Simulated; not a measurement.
# Ba2CoS4, PBEsol with spin-orbit coupling: a self-consistent calculation at fixed positions

Program: an electronic-structure code (development build), plane waves with its own PAW datasets. The cell is a crystal's, with a point defect. It was generated, and needn't be a real material.

## Input

Lengths are in Å, energies in eV and positions fractional. Keys for the starting density, mixing and convergence are left out.

```yaml
crystal:
  lattice:
    - [4.479469, 0.018516, -0.001841]
    - [0.036209, 8.730443, 0.020345]
    - [0.032111, 0.010552, 4.449366]
  atoms:
    - { symbol: Ba, position: [0.77842, 0.190717, 0.276943] }
    - { symbol: Ba, position: [0.235312, 0.805453, 0.738971] }
    - { symbol: Co, position: [0.263888, 0.408838, 0.710761], spin: 3, spin_axis: [0.99999, 0.00413, -0.00041] }
    - { symbol: S, position: [0.720443, 0.841905, 0.247088] }
    - { symbol: S, position: [0.214113, 0.140666, 0.750045] }
    - { symbol: S, position: [0.217817, 0.522336, 0.214672] }
    - { symbol: S, position: [0.750794, 0.492774, 0.750998] }
kpoints:
  mp_grid: { grid: [4, 2, 4], shift: [0.5, 0.5, 0.5] }
magnetization:
  noncollinear: true
  spin_orbit: true
scf:
  occupations: { method: methfessel_paxton, width: 0.0514 }
hamiltonian:
  pseudopotentials: { kind: paw_fr }
  xc: pbesol
basis:
  ecutwfc: 420
```

## Result

- Free energy: -20375.0551 eV per cell, -2910.7222 eV per atom (its zero depends on the PAW datasets)
- Energy extrapolated to zero smearing: -20375.0553 eV per cell
- Valence electrons: 61
- k-points at the start of the run: 32
- Spin: spinor wavefunctions
- Total spin moment of the cell: about (0.3, 0.1, -2.0) μB

Electrons near each atom are the smooth valence density's integral over a sphere (radii in Å: Ba 1.40, Co 1.39, S 1.32). The spheres may overlap, only waves up to 11 Å⁻¹ are summed, and the values aren't ionic charges. The spin moments are the program's own, under a smooth weight round each atom that overlaps its neighbours', so an atom can show some of a neighbour's spin and they needn't add up to the total.

| Atom | Electrons | Spin moment (x, y, z), μB |
|---|---|---|
| Ba 1 | 7.39 | 0.00, 0.00, 0.00 |
| Ba 2 | 7.37 | 0.00, 0.00, -0.01 |
| Co 3 | 16.54 | 0.18, 0.08, -1.37 |
| S 4 | 5.21 | 0.01, 0.01, -0.08 |
| S 5 | 5.34 | 0.01, 0.01, -0.09 |
| S 6 | 5.09 | 0.02, 0.01, -0.11 |
| S 7 | 5.14 | 0.01, 0.00, -0.10 |

Long-wave Fourier components of the smooth valence density, as its integral over the cell times exp(-iG·r), in electrons:

| h k l | d, Å | Re | Im |
|---|---|---|---|
| 0 1 0 | 8.730 | -11.9 | -7.80 |
| 1 0 0 | 4.479 | 1.31 | -14.3 |
| 0 0 1 | 4.449 | -3.94 | 14.2 |
| 0 2 0 | 4.365 | 2.75 | 12.0 |
| 1 1 0 | 3.999 | -2.49 | 10.5 |
| 1 -1 0 | 3.972 | 4.36 | 12.3 |
| 0 1 1 | 3.972 | 6.37 | -8.79 |
| 0 1 -1 | 3.957 | -3.08 | 13.8 |
| 1 0 1 | 3.167 | 20.2 | 1.48 |
| 1 0 -1 | 3.146 | -19.6 | 2.97 |
| 1 2 0 | 3.139 | 9.52 | -8.03 |
| 0 2 1 | 3.123 | -11.7 | 2.95 |
| 1 -2 0 | 3.113 | -10.7 | -2.99 |
| 0 2 -1 | 3.109 | 11.6 | -8.33 |

This state isn't known to be the ground state.
